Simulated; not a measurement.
# Yb4Ge4Mn4, a composed functional: a self-consistent calculation at fixed positions

Program: an electronic-structure code (development build), plane waves with its own PAW datasets. The cell matches entry 1531477 of the Crystallography Open Database, at 1.030 times its volume per atom.

## Input

Lengths are in Å, energies in eV and positions fractional. Keys for the starting density, mixing and convergence are left out.

```yaml
crystal:
  lattice:
    - [7.33915501, 0.0, 0.0]
    - [0.0, 4.33925268, 0.0]
    - [0.0, 0.0, 8.09468597]
  atoms:
    - { symbol: Yb, position: [0.0157, 0.25, 0.6799] }
    - { symbol: Yb, position: [0.4843, 0.75, 0.1799] }
    - { symbol: Yb, position: [0.5157, 0.25, 0.8201] }
    - { symbol: Yb, position: [0.9843, 0.75, 0.3201] }
    - { symbol: Ge, position: [0.2775, 0.25, 0.3844] }
    - { symbol: Ge, position: [0.2225, 0.75, 0.8844] }
    - { symbol: Ge, position: [0.7775, 0.25, 0.1156] }
    - { symbol: Ge, position: [0.7225, 0.75, 0.6156] }
    - { symbol: Mn, position: [0.1383, 0.25, 0.0626] }
    - { symbol: Mn, position: [0.3617, 0.75, 0.5626] }
    - { symbol: Mn, position: [0.6383, 0.25, 0.4374] }
    - { symbol: Mn, position: [0.8617, 0.75, 0.9374] }
kpoints:
  mp_grid: { grid: [3, 4, 3], shift: [0.5, 0.0, 0.0] }
magnetization:
  spin_polarized: false
scf:
  occupations: { method: gaussian, width: 0.0627 }
  lower_state_search: standard
hamiltonian:
  pseudopotentials: { kind: paw }
  xc: { exchange: r2scan, correlation: pbe }
basis:
  ecutwfc: 500
```

## Result

- Free energy: -88034.5167 eV per cell, -7336.2097 eV per atom (its zero depends on the PAW datasets)
- Energy extrapolated to zero smearing: -88034.4901 eV per cell
- Valence electrons: 212
- k-points at the start of the run: 12
- Spin: not polarised

Electrons near each atom are the smooth valence density's integral over a sphere (radii in Å: Yb 1.40, Ge 1.40, Mn 1.40). The spheres may overlap, only waves up to 11 Å⁻¹ are summed, and the values aren't ionic charges.

| Atom | Electrons |
|---|---|
| Yb 1 | 21.99 |
| Yb 2 | 21.99 |
| Yb 3 | 21.99 |
| Yb 4 | 21.99 |
| Ge 5 | 13.00 |
| Ge 6 | 13.00 |
| Ge 7 | 13.00 |
| Ge 8 | 13.00 |
| Mn 9 | 14.16 |
| Mn 10 | 14.16 |
| Mn 11 | 14.16 |
| Mn 12 | 14.16 |

Long-wave Fourier components of the smooth valence density, as its integral over the cell times exp(-iG·r), in electrons:

| h k l | d, Å | Re | Im |
|---|---|---|---|
| 1 0 1 | 5.437 | 2.53 | 0.00 |
| 1 0 -1 | 5.437 | 2.53 | 0.00 |
| 0 0 2 | 4.047 | -8.85 | 0.00 |
| 0 1 1 | 3.824 | 19.7 | 0.00 |
| 0 1 -1 | 3.824 | -19.7 | 0.00 |
| 2 0 0 | 3.670 | 23.1 | 0.00 |
| 1 0 2 | 3.544 | 11.4 | 0.00 |
| 1 0 -2 | 3.544 | -11.4 | 0.00 |
| 1 1 1 | 3.392 | 1.99 | 0.00 |
| 1 1 -1 | 3.392 | 1.99 | 0.00 |
| 1 -1 1 | 3.392 | -1.99 | 0.00 |
| 1 -1 -1 | 3.392 | -1.99 | 0.00 |
| 2 0 1 | 3.342 | 4.98 | 0.00 |
| 2 0 -1 | 3.342 | -4.98 | 0.00 |

This state isn't known to be the ground state.
